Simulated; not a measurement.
# Eu2In4As4, PBE: a self-consistent calculation at fixed positions

Program: an electronic-structure code (development build), plane waves with its own PAW datasets. The cell is strained, with displaced atoms. It was generated, and needn't be a real material.

## Input

Lengths are in Å, energies in eV and positions fractional. Keys for the starting density, mixing and convergence are left out.

```yaml
crystal:
  lattice:
    - [6.056472, 3.622187, -0.103271]
    - [-2.072079, 3.714428, -0.008021]
    - [-0.072847, -2.537688, 8.832897]
  atoms:
    - { symbol: Eu, position: [0.26862, 0.778019, 0.51419] }
    - { symbol: Eu, position: [0.740853, 0.261808, 0.492924] }
    - { symbol: In, position: [0.362348, 0.047016, 0.121239] }
    - { symbol: In, position: [0.859422, 0.564881, 0.118185] }
    - { symbol: In, position: [0.140534, 0.429293, 0.873174] }
    - { symbol: In, position: [0.641764, 0.957811, 0.865714] }
    - { symbol: As, position: [0.053625, 0.127807, 0.269541] }
    - { symbol: As, position: [0.544919, 0.640303, 0.279154] }
    - { symbol: As, position: [0.45825, 0.359548, 0.725451] }
    - { symbol: As, position: [0.954869, 0.848543, 0.715991] }
kpoints:
  mp_grid: { grid: [3, 4, 2], shift: [0.0, 0.0, 0.0] }
magnetization:
  spin_polarized: false
scf:
  occupations: { method: fermi_dirac }
  lower_state_search: "off"
hamiltonian:
  pseudopotentials: { kind: paw }
  xc: pbe
basis:
  ecutwfc: 420
```

## Result

- Free energy: -59340.8012 eV per cell, -5934.0801 eV per atom (its zero depends on the PAW datasets)
- Energy extrapolated to zero smearing: -59339.8998 eV per cell
- Valence electrons: 146
- k-points at the start of the run: 14
- Spin: not polarised

Electrons near each atom are the smooth valence density's integral over a sphere (radii in Å: Eu 1.40, In 1.40, As 1.40). The spheres may overlap, only waves up to 11 Å⁻¹ are summed, and the values aren't ionic charges.

| Atom | Electrons |
|---|---|
| Eu 1 | 14.71 |
| Eu 2 | 14.70 |
| In 3 | 11.43 |
| In 4 | 11.40 |
| In 5 | 11.42 |
| In 6 | 11.45 |
| As 7 | 14.06 |
| As 8 | 14.11 |
| As 9 | 14.17 |
| As 10 | 14.10 |

Long-wave Fourier components of the smooth valence density, as the integral over the cell of the density times exp(-iG·r), in electrons:

| h k l | d, Å | Re | Im |
|---|---|---|---|
| 0 0 1 | 8.809 | -6.67 | 1.68 |
| 1 0 0 | 6.964 | -2.98 | -0.17 |
| 1 0 -1 | 5.945 | 2.21 | -0.37 |
| 1 0 1 | 5.081 | 3.19 | -0.72 |
| 0 0 2 | 4.404 | -21.4 | -2.57 |
| 0 1 -1 | 4.136 | -1.15 | -0.59 |
| 0 1 0 | 4.130 | 2.21 | 0.39 |
| 1 0 -2 | 4.025 | 1.89 | 2.61 |
| 1 1 -1 | 3.664 | 7.23 | 3.37 |
| 1 -1 0 | 3.566 | 3.88 | -4.16 |
| 1 1 0 | 3.538 | 9.15 | -2.92 |
| 2 0 0 | 3.482 | 9.12 | 0.02 |
| 1 0 2 | 3.479 | -3.49 | -1.62 |
| 1 -1 1 | 3.457 | 8.97 | 0.08 |

This state isn't known to be the ground state. Spin polarisation was switched off, and a magnetic state may lie much lower.
